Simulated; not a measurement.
# Os2As4, a composed functional: a self-consistent calculation at fixed positions

Program: an electronic-structure code (development build), plane waves with its own PAW datasets. The cell is a known structure type with other elements put in, at an estimated volume. It was generated, and needn't be a real material.

## Input

Lengths are in Å, energies in eV and positions fractional. Keys for the starting density, mixing and convergence are left out.

```yaml
crystal:
  lattice:
    - [0.0, 4.905588, 0.0]
    - [0.0, -2.452794, 4.526285]
    - [4.264964, 2.452794, 0.0]
  atoms:
    - { symbol: Os, position: [0.0, 0.0, 0.0] }
    - { symbol: Os, position: [0.25, 0.5, 0.5] }
    - { symbol: As, position: [0.67, 0.0, 0.66] }
    - { symbol: As, position: [0.33, 0.0, 0.34] }
    - { symbol: As, position: [0.58, 0.5, 0.84] }
    - { symbol: As, position: [0.92, 0.5, 0.16] }
kpoints:
  mp_grid: { grid: [5, 4, 4], shift: [0.5, 0.0, 0.0] }
magnetization:
  spin_polarized: false
scf:
  occupations: { method: gaussian, width: 0.0539 }
  lower_state_search: "off"
hamiltonian:
  pseudopotentials: { kind: paw }
  xc: { exchange: r2scan, correlation: pbe }
basis:
  ecutwfc: 500
```

## Result

- Free energy: -42241.6996 eV per cell, -7040.2833 eV per atom (its zero depends on the PAW datasets)
- Energy extrapolated to zero smearing: -42241.6973 eV per cell
- Valence electrons: 92
- k-points at the start of the run: 42
- Spin: not polarised

Electrons near each atom are the smooth valence density's integral over a sphere (radii in Å: Os 1.40, As 1.40). The spheres may overlap, only waves up to 11 Å⁻¹ are summed, and the values aren't ionic charges.

| Atom | Electrons |
|---|---|
| Os 1 | 14.79 |
| Os 2 | 14.79 |
| As 3 | 14.22 |
| As 4 | 14.22 |
| As 5 | 14.22 |
| As 6 | 14.22 |

Long-wave Fourier components of the smooth valence density, as the integral over the cell of the density times exp(-iG·r), in electrons:

| h k l | d, Å | Re | Im |
|---|---|---|---|
| 1 0 0 | 3.849 | 0.15 | -0.15 |
| 1 0 1 | 3.849 | 0.16 | 0.16 |
| 1 -1 0 | 3.849 | 0.15 | 0.15 |
| 1 -1 1 | 3.849 | 0.16 | -0.16 |
| 0 1 1 | 3.104 | -3.02 | 0.00 |
| 0 1 -1 | 3.104 | -3.02 | 0.00 |
| 1 1 0 | 2.461 | -1.21 | -1.21 |
| 1 1 1 | 2.461 | -1.21 | 1.21 |
| 1 -2 0 | 2.461 | -1.21 | 1.21 |
| 1 -2 1 | 2.461 | -1.20 | -1.20 |
| 1 0 2 | 2.374 | 23.6 | -23.6 |
| 1 0 -1 | 2.374 | 23.6 | 23.6 |
| 1 -1 2 | 2.374 | 23.6 | 23.6 |
| 1 -1 -1 | 2.374 | 23.6 | -23.6 |

This state isn't known to be the ground state.
